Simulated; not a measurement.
# Mo2B2Al2, BLYP: a self-consistent calculation at fixed positions

Program: an electronic-structure code (development build), plane waves with its own PAW datasets. The cell is a crystal's, with a point defect. It was generated, and needn't be a real material.

## Input

Lengths are in Å, energies in eV and positions fractional. Keys for the starting density, mixing and convergence are left out.

```yaml
crystal:
  lattice:
    - [3.200826, 0.018141, -0.030306]
    - [1.560921, -6.979424, -0.065629]
    - [0.029268, -0.022392, -3.056919]
  atoms:
    - { symbol: Mo, position: [0.05042, 0.833418, 0.734873] }
    - { symbol: Mo, position: [0.924107, 0.183085, 0.302604] }
    - { symbol: B, position: [0.307248, 0.39615, 0.729435] }
    - { symbol: Al, position: [0.73672, 0.599798, 0.26627] }
    - { symbol: Al, position: [0.473965, 0.107898, 0.727546] }
    - { symbol: B, position: [0.583632, 0.940695, 0.308107] }
kpoints:
  mp_grid: { grid: [6, 3, 6], shift: [0.5, 0.0, 0.0] }
magnetization:
  spin_polarized: false
scf:
  occupations: { method: fermi_dirac, width: 0.0606 }
  lower_state_search: "off"
hamiltonian:
  pseudopotentials: { kind: paw }
  xc: blyp
basis:
  ecutwfc: 420
```

## Result

- Free energy: -11326.4381 eV per cell, -1887.7397 eV per atom (its zero depends on the PAW datasets)
- Energy extrapolated to zero smearing: -11326.4306 eV per cell
- Valence electrons: 40
- k-points at the start of the run: 54
- Spin: not polarised

Electrons near each atom are the smooth valence density's integral over a sphere (radii in Å: Mo 1.40, B 1.15, Al 1.40). The spheres may overlap, only waves up to 11 Å⁻¹ are summed, and the values aren't ionic charges.

| Atom | Electrons |
|---|---|
| Mo 1 | 13.21 |
| Mo 2 | 13.49 |
| B 3 | 2.60 |
| Al 4 | 2.27 |
| Al 5 | 4.79 |
| B 6 | 3.63 |

Long-wave Fourier components of the smooth valence density, as the integral over the cell of the density times exp(-iG·r), in electrons:

| h k l | d, Å | Re | Im |
|---|---|---|---|
| 0 1 0 | 6.988 | 11.6 | -1.34 |
| 0 2 0 | 3.494 | -8.20 | 2.09 |
| 1 0 0 | 3.127 | 12.4 | 1.23 |
| 1 1 0 | 3.112 | 9.43 | 1.87 |
| 0 0 1 | 3.056 | -4.36 | 0.50 |
| 0 1 1 | 2.815 | -12.5 | 0.88 |
| 0 1 -1 | 2.785 | 9.02 | 2.17 |
| 1 -1 0 | 2.652 | 1.18 | 1.29 |
| 1 2 0 | 2.624 | -3.26 | -0.48 |
| 0 3 0 | 2.329 | -10.3 | 1.72 |
| 0 2 1 | 2.317 | -7.77 | 1.00 |
| 0 2 -1 | 2.284 | 9.85 | 0.21 |
| 1 1 1 | 2.205 | -8.27 | 1.07 |
| 1 0 1 | 2.203 | 3.16 | 0.18 |

This state isn't known to be the ground state.
